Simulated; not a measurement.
# Cu4Te6Hf2, r2SCAN: a self-consistent calculation at fixed positions

Program: an electronic-structure code (development build), plane waves with its own PAW datasets. The cell is a slab in vacuum. It was generated, and needn't be a real material.

## Input

Lengths are in Å, energies in eV and positions fractional. Keys for the starting density, mixing and convergence are left out.

```yaml
crystal:
  lattice:
    - [10.115929, 0.0, 0.0]
    - [0.85939, 7.04084, 0.0]
    - [0.0, 0.0, 20.19480012]
  atoms:
    - { symbol: Cu, position: [0.893035, 0.161215, 0.47037085] }
    - { symbol: Cu, position: [0.052617, 0.833357, 0.48534674] }
    - { symbol: Te, position: [0.768404, 0.362031, 0.57909957] }
    - { symbol: Te, position: [0.14091, 0.621902, 0.42090043] }
    - { symbol: Te, position: [0.445078, 0.853495, 0.52215825] }
    - { symbol: Te, position: [0.488394, 0.21743, 0.43439957] }
    - { symbol: Cu, position: [0.531783, 0.413319, 0.54920568] }
    - { symbol: Cu, position: [0.414573, 0.578492, 0.43061378] }
    - { symbol: Te, position: [0.811612, 0.824715, 0.46860162] }
    - { symbol: Te, position: [0.104098, 0.191751, 0.50444528] }
    - { symbol: Hf, position: [0.633876, 0.079971, 0.54674523] }
    - { symbol: Hf, position: [0.290862, 0.929886, 0.43342379] }
kpoints:
  mp_grid: { grid: [2, 3, 1], shift: [0.5, 0.0, 0.0] }
magnetization:
  spin_polarized: false
scf:
  occupations: { method: fermi_dirac }
  lower_state_search: "off"
hamiltonian:
  pseudopotentials: { kind: paw }
  xc: r2scan
efield:
  axis: 3
  dipole_correction: true
basis:
  ecutwfc: 500
```

## Result

- Free energy: -99956.6281 eV per cell, -8329.7190 eV per atom (its zero depends on the PAW datasets)
- Energy extrapolated to zero smearing: -99956.6060 eV per cell
- Valence electrons: 224
- k-points at the start of the run: 3
- Spin: not polarised

Electrons near each atom are the smooth valence density's integral over a sphere (radii in Å: Cu 1.40, Te 1.40, Hf 1.40). The spheres may overlap, only waves up to 11 Å⁻¹ are summed, and the values aren't ionic charges.

| Atom | Electrons |
|---|---|
| Cu 1 | 18.59 |
| Cu 2 | 19.05 |
| Te 3 | 14.21 |
| Te 4 | 14.41 |
| Te 5 | 14.47 |
| Te 6 | 14.22 |
| Cu 7 | 18.47 |
| Cu 8 | 18.41 |
| Te 9 | 14.19 |
| Te 10 | 14.24 |
| Hf 11 | 24.04 |
| Hf 12 | 24.14 |

Long-wave Fourier components of the smooth valence density, as the integral over the cell of the density times exp(-iG·r), in electrons:

| h k l | d, Å | Re | Im |
|---|---|---|---|
| 0 0 1 | 20.195 | -210 | -17.2 |
| 0 0 2 | 10.097 | 170 | 30.2 |
| 1 0 0 | 10.041 | -24.9 | -3.83 |
| 1 0 1 | 8.991 | -6.14 | -3.12 |
| 1 0 -1 | 8.991 | 49.2 | 8.25 |
| 1 0 2 | 7.120 | 35.8 | 12.6 |
| 1 0 -2 | 7.120 | -60.1 | -10.9 |
| 0 1 0 | 7.041 | 32.9 | -5.99 |
| 0 0 3 | 6.732 | -116 | -36.0 |
| 0 1 1 | 6.648 | -15.9 | 1.74 |
| 0 1 -1 | 6.648 | -51.8 | 9.32 |
| 1 1 0 | 6.124 | 53.0 | 13.3 |
| 1 1 1 | 5.861 | -45.2 | -15.5 |
| 1 1 -1 | 5.861 | -53.0 | -8.97 |

This state isn't known to be the ground state.
